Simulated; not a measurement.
# In2Sb4S8Br2, r2SCAN: a self-consistent calculation at fixed positions

Program: an electronic-structure code (development build), plane waves with its own PAW datasets. The cell is strained, with displaced atoms. It was generated, and needn't be a real material.

## Input

Lengths are in Å, energies in eV and positions fractional. Keys for the starting density, mixing and convergence are left out.

```yaml
crystal:
  lattice:
    - [-0.106079, 3.846628, 0.030082]
    - [10.213235, -2.200061, -0.082818]
    - [-4.428471, 1.965124, -10.394946]
  atoms:
    - { symbol: In, position: [0.290878, 0.103623, 0.464407] }
    - { symbol: In, position: [0.669115, 0.924344, 0.579458] }
    - { symbol: Sb, position: [0.039525, 0.307752, 0.226495] }
    - { symbol: Sb, position: [0.987914, 0.688042, 0.784298] }
    - { symbol: Sb, position: [0.657554, 0.301781, 0.902076] }
    - { symbol: Sb, position: [0.345585, 0.680682, 0.065013] }
    - { symbol: S, position: [0.254379, 0.098988, 0.640482] }
    - { symbol: S, position: [0.844431, 0.915237, 0.340418] }
    - { symbol: S, position: [0.349619, 0.471844, 0.880896] }
    - { symbol: S, position: [0.641894, 0.475333, 0.150041] }
    - { symbol: S, position: [0.185893, 0.189127, 0.996731] }
    - { symbol: S, position: [0.932246, 0.818458, 0.032139] }
    - { symbol: S, position: [0.443434, 0.12729, 0.18241] }
    - { symbol: S, position: [0.561208, 0.85508, 0.802988] }
    - { symbol: Br, position: [0.888375, 0.340558, 0.552526] }
    - { symbol: Br, position: [0.059885, 0.699674, 0.491745] }
kpoints:
  mp_grid: { grid: [5, 2, 2], shift: [0.0, 0.5, 0.5] }
magnetization:
  spin_polarized: false
scf:
  occupations: { method: cold, width: 0.2266 }
  lower_state_search: "off"
hamiltonian:
  pseudopotentials: { kind: paw }
  xc: r2scan
basis:
  ecutwfc: 500
```

## Result

- Free energy: -50055.0819 eV per cell, -3128.4426 eV per atom (its zero depends on the PAW datasets)
- Energy extrapolated to zero smearing: -50055.0819 eV per cell
- Valence electrons: 148
- k-points at the start of the run: 10
- Spin: not polarised

Electrons near each atom are the smooth valence density's integral over a sphere (radii in Å: In 1.40, Sb 1.40, S 1.32, Br 1.40). The spheres may overlap, only waves up to 11 Å⁻¹ are summed, and the values aren't ionic charges.

| Atom | Electrons |
|---|---|
| In 1 | 11.78 |
| In 2 | 11.34 |
| Sb 3 | 12.97 |
| Sb 4 | 12.92 |
| Sb 5 | 13.10 |
| Sb 6 | 13.09 |
| S 7 | 5.77 |
| S 8 | 5.27 |
| S 9 | 5.47 |
| S 10 | 5.21 |
| S 11 | 5.50 |
| S 12 | 5.36 |
| S 13 | 5.26 |
| S 14 | 5.30 |
| Br 15 | 6.06 |
| Br 16 | 6.06 |

Long-wave Fourier components of the smooth valence density, as its integral over the cell times exp(-iG·r), in electrons:

| h k l | d, Å | Re | Im |
|---|---|---|---|
| 0 0 1 | 10.438 | 10.3 | 5.14 |
| 0 1 0 | 9.382 | 4.20 | -3.85 |
| 0 1 -1 | 8.856 | -13.1 | 0.86 |
| 0 1 1 | 5.941 | -42.3 | 2.43 |
| 0 1 -2 | 5.548 | 3.34 | 6.03 |
| 0 0 2 | 5.219 | 12.4 | -5.15 |
| 0 2 -1 | 5.061 | -22.0 | 1.96 |
| 0 2 0 | 4.691 | -26.4 | 0.40 |
| 0 2 -2 | 4.428 | 6.22 | -2.72 |
| 0 1 2 | 3.963 | 15.9 | -2.95 |
| 1 -1 1 | 3.787 | 11.5 | -4.67 |
| 0 2 1 | 3.774 | -20.0 | -1.59 |
| 0 1 -3 | 3.764 | -27.1 | 5.61 |
| 1 0 0 | 3.724 | 4.63 | -3.74 |

This state isn't known to be the ground state.
